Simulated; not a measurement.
# Cr7Hf6Cu3, a composed functional: a self-consistent calculation at fixed positions

Program: an electronic-structure code (development build), plane waves with its own PAW datasets. The cell is a stack of two films. It was generated, and needn't be a real material.

## Input

Lengths are in Å, energies in eV and positions fractional. Keys for the starting density, mixing and convergence are left out.

```yaml
crystal:
  lattice:
    - [2.804852, 0.003263, 0.026598]
    - [-0.417302, -2.7019, 0.077587]
    - [0.305229, -0.959745, 34.264349]
  atoms:
    - { symbol: Cr, position: [0.239476, 0.688095, 0.022806] }
    - { symbol: Cr, position: [0.744958, 0.167937, 0.071815] }
    - { symbol: Cr, position: [0.230421, 0.667841, 0.118876] }
    - { symbol: Cr, position: [0.716184, 0.165167, 0.166417] }
    - { symbol: Cr, position: [0.249539, 0.639892, 0.217055] }
    - { symbol: Cr, position: [0.747067, 0.140878, 0.261065] }
    - { symbol: Cr, position: [0.245705, 0.68961, 0.309294] }
    - { symbol: Hf, position: [0.067757, 0.289497, 0.371755] }
    - { symbol: Hf, position: [0.560173, 0.824514, 0.590496] }
    - { symbol: Hf, position: [0.07576, 0.292964, 0.807051] }
    - { symbol: Hf, position: [0.597807, 0.816563, 0.451182] }
    - { symbol: Hf, position: [0.060253, 0.319209, 0.666652] }
    - { symbol: Hf, position: [0.591821, 0.811208, 0.885794] }
    - { symbol: Cu, position: [0.049957, 0.277908, 0.516176] }
    - { symbol: Cu, position: [0.562934, 0.785875, 0.738083] }
    - { symbol: Cu, position: [0.057833, 0.300101, 0.95359] }
kpoints:
  mp_grid: { grid: [6, 7, 1], shift: [0.5, 0.5, 0.0] }
magnetization:
  spin_polarized: false
scf:
  occupations: { method: fermi_dirac }
  lower_state_search: "off"
hamiltonian:
  pseudopotentials: { kind: paw }
  xc: { exchange: rpbe, correlation: lda }
basis:
  ecutwfc: 420
```

## Result

- Free energy: -138738.3133 eV per cell, -8671.1446 eV per atom (its zero depends on the PAW datasets)
- Energy extrapolated to zero smearing: -138737.9625 eV per cell
- Valence electrons: 311
- k-points at the start of the run: 21
- Spin: not polarised

Electrons near each atom are the smooth valence density's integral over a sphere (radii in Å: Cr 1.40, Hf 1.40, Cu 1.40). The spheres may overlap, only waves up to 11 Å⁻¹ are summed, and the values aren't ionic charges.

| Atom | Electrons |
|---|---|
| Cr 1 | 13.35 |
| Cr 2 | 13.79 |
| Cr 3 | 13.84 |
| Cr 4 | 13.74 |
| Cr 5 | 13.86 |
| Cr 6 | 13.94 |
| Cr 7 | 13.78 |
| Hf 8 | 24.47 |
| Hf 9 | 24.25 |
| Hf 10 | 24.25 |
| Hf 11 | 24.25 |
| Hf 12 | 24.26 |
| Hf 13 | 24.25 |
| Cu 14 | 18.46 |
| Cu 15 | 18.42 |
| Cu 16 | 18.39 |

Long-wave Fourier components of the smooth valence density, as its integral over the cell times exp(-iG·r), in electrons:

| h k l | d, Å | Re | Im |
|---|---|---|---|
| 0 0 1 | 34.215 | -10.5 | 7.25 |
| 0 0 2 | 17.108 | -2.92 | 6.13 |
| 0 0 3 | 11.405 | -5.10 | -0.32 |
| 0 0 4 | 8.554 | -12.1 | 3.14 |
| 0 0 5 | 6.843 | -1.87 | -6.17 |
| 0 0 6 | 5.703 | -4.79 | 3.84 |
| 0 0 7 | 4.888 | -14.1 | -2.22 |
| 0 0 8 | 4.277 | -0.69 | 3.87 |
| 0 0 9 | 3.802 | 5.24 | -27.1 |
| 0 0 10 | 3.421 | -2.41 | 24.4 |
| 0 0 11 | 3.111 | 2.44 | 5.48 |
| 0 0 12 | 2.851 | -15.2 | 0.80 |
| 1 0 0 | 2.771 | 15.6 | -8.84 |
| 1 0 1 | 2.768 | -3.70 | -9.34 |

This state isn't known to be the ground state.
